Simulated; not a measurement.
# N2Zr2, r2SCAN: a self-consistent calculation at fixed positions

Program: an electronic-structure code (development build), plane waves with its own PAW datasets. The cell is a known structure type with other elements put in, then strained and with its atoms displaced. It was generated, and needn't be a real material.

## Input

Lengths are in Å, energies in eV and positions fractional. Keys for the starting density, mixing and convergence are left out.

```yaml
crystal:
  lattice:
    - [3.092113, -0.033824, 0.005264]
    - [-0.033824, 3.161599, 0.029711]
    - [0.010023, 0.056569, 5.684271]
  atoms:
    - { symbol: "N", position: [0.020183, 0.416621, 0.108386] }
    - { symbol: "N", position: [0.448557, 0.001195, 0.907417] }
    - { symbol: Zr, position: [0.970934, 0.479219, 0.657678] }
    - { symbol: Zr, position: [0.515363, 0.973635, 0.34317] }
kpoints:
  mp_grid: { grid: [6, 6, 3], shift: [0.5, 0.0, 0.5] }
magnetization:
  spin_polarized: false
scf:
  occupations: { method: fermi_dirac }
  lower_state_search: "off"
hamiltonian:
  pseudopotentials: { kind: paw }
  xc: r2scan
basis:
  ecutwfc: 500
```

## Result

- Free energy: -9156.5977 eV per cell, -2289.1494 eV per atom (its zero depends on the PAW datasets)
- Energy extrapolated to zero smearing: -9156.5329 eV per cell
- Valence electrons: 34
- k-points at the start of the run: 54
- Spin: not polarised

Electrons near each atom are the smooth valence density's integral over a sphere (radii in Å: N 1.02, Zr 1.40). The spheres may overlap, only waves up to 11 Å⁻¹ are summed, and the values aren't ionic charges.

| Atom | Electrons |
|---|---|
| N 1 | 4.49 |
| N 2 | 4.46 |
| Zr 3 | 10.20 |
| Zr 4 | 10.24 |

Long-wave Fourier components of the smooth valence density, as the integral over the cell of the density times exp(-iG·r), in electrons:

| h k l | d, Å | Re | Im |
|---|---|---|---|
| 0 0 1 | 5.684 | -3.27 | -0.34 |
| 0 1 0 | 3.161 | 0.44 | -1.57 |
| 1 0 0 | 3.092 | 0.07 | 0.16 |
| 0 0 2 | 2.842 | -2.31 | -0.18 |
| 0 1 1 | 2.785 | 0.83 | -6.77 |
| 0 1 -1 | 2.740 | 0.15 | 4.06 |
| 1 0 1 | 2.720 | -0.08 | 3.25 |
| 1 0 -1 | 2.712 | 0.06 | -6.96 |
| 1 -1 0 | 2.234 | -11.6 | 1.46 |
| 1 1 0 | 2.187 | -11.4 | -2.96 |
| 0 1 2 | 2.134 | -1.56 | 10.3 |
| 1 0 2 | 2.096 | 0.25 | -10.9 |
| 0 1 -2 | 2.093 | 2.45 | -10.2 |
| 1 0 -2 | 2.088 | -1.03 | 9.58 |

This state isn't known to be the ground state.
